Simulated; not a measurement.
# SmRu5Ga9, a composed functional: a self-consistent calculation at fixed positions

Program: an electronic-structure code (development build), plane waves with its own PAW datasets. The cell is a crystal's, with a point defect. It was generated, and needn't be a real material.

## Input

Lengths are in Å, energies in eV and positions fractional. Keys for the starting density, mixing and convergence are left out.

```yaml
crystal:
  lattice:
    - [-0.026727, 6.240664, 0.023121]
    - [6.269514, -0.026727, 0.007343]
    - [3.11334, 3.081609, -6.832051]
  atoms:
    - { symbol: Sm, position: [0.490439, 0.002772, 0.011619] }
    - { symbol: Ru, position: [0.183099, 0.183471, 0.661751] }
    - { symbol: Ru, position: [0.814793, 0.799336, 0.370871] }
    - { symbol: Ru, position: [0.762552, 0.247808, 0.512561] }
    - { symbol: Ru, position: [0.256754, 0.743634, 0.514094] }
    - { symbol: Ru, position: [0.49892, 0.472923, 0.003203] }
    - { symbol: Ga, position: [0.431332, 0.449813, 0.695329] }
    - { symbol: Ga, position: [0.447697, 0.873329, 0.695988] }
    - { symbol: Ga, position: [0.85079, 0.852574, 0.711519] }
    - { symbol: Ga, position: [0.852593, 0.439094, 0.69905] }
    - { symbol: Ga, position: [0.582408, 0.168406, 0.280283] }
    - { symbol: Ga, position: [0.560503, 0.553733, 0.281662] }
    - { symbol: Ga, position: [0.143595, 0.544672, 0.294885] }
    - { symbol: Ga, position: [0.127104, 0.152686, 0.295203] }
    - { symbol: Ga, position: [0.989215, 0.004638, 0.003355] }
kpoints:
  mp_grid: { grid: [3, 3, 3], shift: [0.0, 0.0, 0.0] }
magnetization:
  spin_polarized: false
scf:
  occupations: { method: fermi_dirac }
  lower_state_search: standard
hamiltonian:
  pseudopotentials: { kind: paw }
  xc: { exchange: r2scan, correlation: pbesol }
basis:
  ecutwfc: 500
```

## Result

- Free energy: -71918.1666 eV per cell, -4794.5444 eV per atom (its zero depends on the PAW datasets)
- Energy extrapolated to zero smearing: -71917.9906 eV per cell
- Valence electrons: 213
- k-points at the start of the run: 14
- Spin: not polarised

Electrons near each atom are the smooth valence density's integral over a sphere (radii in Å: Sm 1.40, Ru 1.40, Ga 1.40). The spheres may overlap, only waves up to 11 Å⁻¹ are summed, and the values aren't ionic charges.

| Atom | Electrons |
|---|---|
| Sm 1 | 13.81 |
| Ru 2 | 15.18 |
| Ru 3 | 15.03 |
| Ru 4 | 15.30 |
| Ru 5 | 15.10 |
| Ru 6 | 15.14 |
| Ga 7 | 12.36 |
| Ga 8 | 12.25 |
| Ga 9 | 12.16 |
| Ga 10 | 12.30 |
| Ga 11 | 12.15 |
| Ga 12 | 12.21 |
| Ga 13 | 12.23 |
| Ga 14 | 12.17 |
| Ga 15 | 12.07 |

Long-wave Fourier components of the smooth valence density, as its integral over the cell times exp(-iG·r), in electrons:

| h k l | d, Å | Re | Im |
|---|---|---|---|
| 0 0 1 | 6.847 | -31.9 | 1.76 |
| 0 1 0 | 5.705 | 3.97 | -5.30 |
| 0 1 1 | 5.695 | 9.09 | -0.80 |
| 1 0 0 | 5.694 | -16.9 | 2.57 |
| 1 0 1 | 5.663 | -15.9 | -0.87 |
| 1 -1 0 | 4.442 | 17.5 | 1.72 |
| 1 1 1 | 4.404 | 17.2 | 0.80 |
| 1 -1 -1 | 3.732 | 19.0 | -3.67 |
| 1 -1 1 | 3.720 | 19.1 | -5.00 |
| 1 1 0 | 3.716 | 17.1 | 0.74 |
| 1 0 -1 | 3.697 | -17.1 | -1.65 |
| 0 1 -1 | 3.694 | 10.8 | -7.46 |
| 1 1 2 | 3.692 | 18.9 | -1.23 |
| 0 1 2 | 3.686 | 6.69 | 2.41 |

This state isn't known to be the ground state.
